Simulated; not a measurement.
# CoMg, PBEsol: a self-consistent calculation at fixed positions

Program: an electronic-structure code (development build), plane waves with its own PAW datasets. The cell is a known structure type with other elements put in, then strained and with its atoms displaced. It was generated, and needn't be a real material.

## Input

Lengths are in Å, energies in eV and positions fractional. Keys for the starting density, mixing and convergence are left out.

```yaml
crystal:
  lattice:
    - [2.981201, 0.031432, 0.030901]
    - [0.031432, 3.030427, 0.02582]
    - [0.030901, 0.02582, 3.022126]
  atoms:
    - { symbol: Co, position: [0.447777, 0.526751, 0.507306] }
    - { symbol: Mg, position: [0.942502, 0.941049, 0.997596] }
kpoints:
  mp_grid: { grid: [6, 6, 6], shift: [0.0, 0.5, 0.5] }
magnetization:
  spin_polarized: false
scf:
  occupations: { method: fermi_dirac, width: 0.0133 }
  lower_state_search: "off"
hamiltonian:
  pseudopotentials: { kind: paw }
  xc: pbesol
basis:
  ecutwfc: 420
```

## Result

- Free energy: -7004.2135 eV per cell, -3502.1068 eV per atom (its zero depends on the PAW datasets)
- Energy extrapolated to zero smearing: -7004.2119 eV per cell
- Valence electrons: 27
- k-points at the start of the run: 108
- Spin: not polarised

Electrons near each atom are the smooth valence density's integral over a sphere (radii in Å: Co 1.39, Mg 1.40). The spheres may overlap, only waves up to 11 Å⁻¹ are summed, and the values aren't ionic charges.

| Atom | Electrons |
|---|---|
| Co 1 | 16.60 |
| Mg 2 | 9.46 |

Long-wave Fourier components of the smooth valence density, as its integral over the cell times exp(-iG·r), in electrons:

| h k l | d, Å | Re | Im |
|---|---|---|---|
| 0 1 0 | 3.030 | -5.82 | 4.76 |
| 0 0 1 | 3.021 | -5.49 | 0.69 |
| 1 0 0 | 2.980 | -5.24 | -1.53 |
| 0 1 1 | 2.158 | 15.5 | 0.09 |
| 1 1 0 | 2.147 | 14.4 | 5.60 |
| 1 0 1 | 2.144 | 15.3 | 5.01 |
| 0 1 -1 | 2.122 | 15.5 | 0.84 |
| 1 -1 0 | 2.103 | 14.7 | 4.69 |
| 1 0 -1 | 2.100 | 14.8 | 5.63 |
| 1 1 1 | 1.772 | -4.63 | 2.61 |
| 1 1 -1 | 1.729 | -4.25 | 1.70 |
| 1 -1 1 | 1.728 | -2.32 | -3.60 |
| 1 -1 -1 | 1.724 | -1.95 | -4.41 |
| 0 2 0 | 1.515 | 10.2 | 0.74 |

This state isn't known to be the ground state.
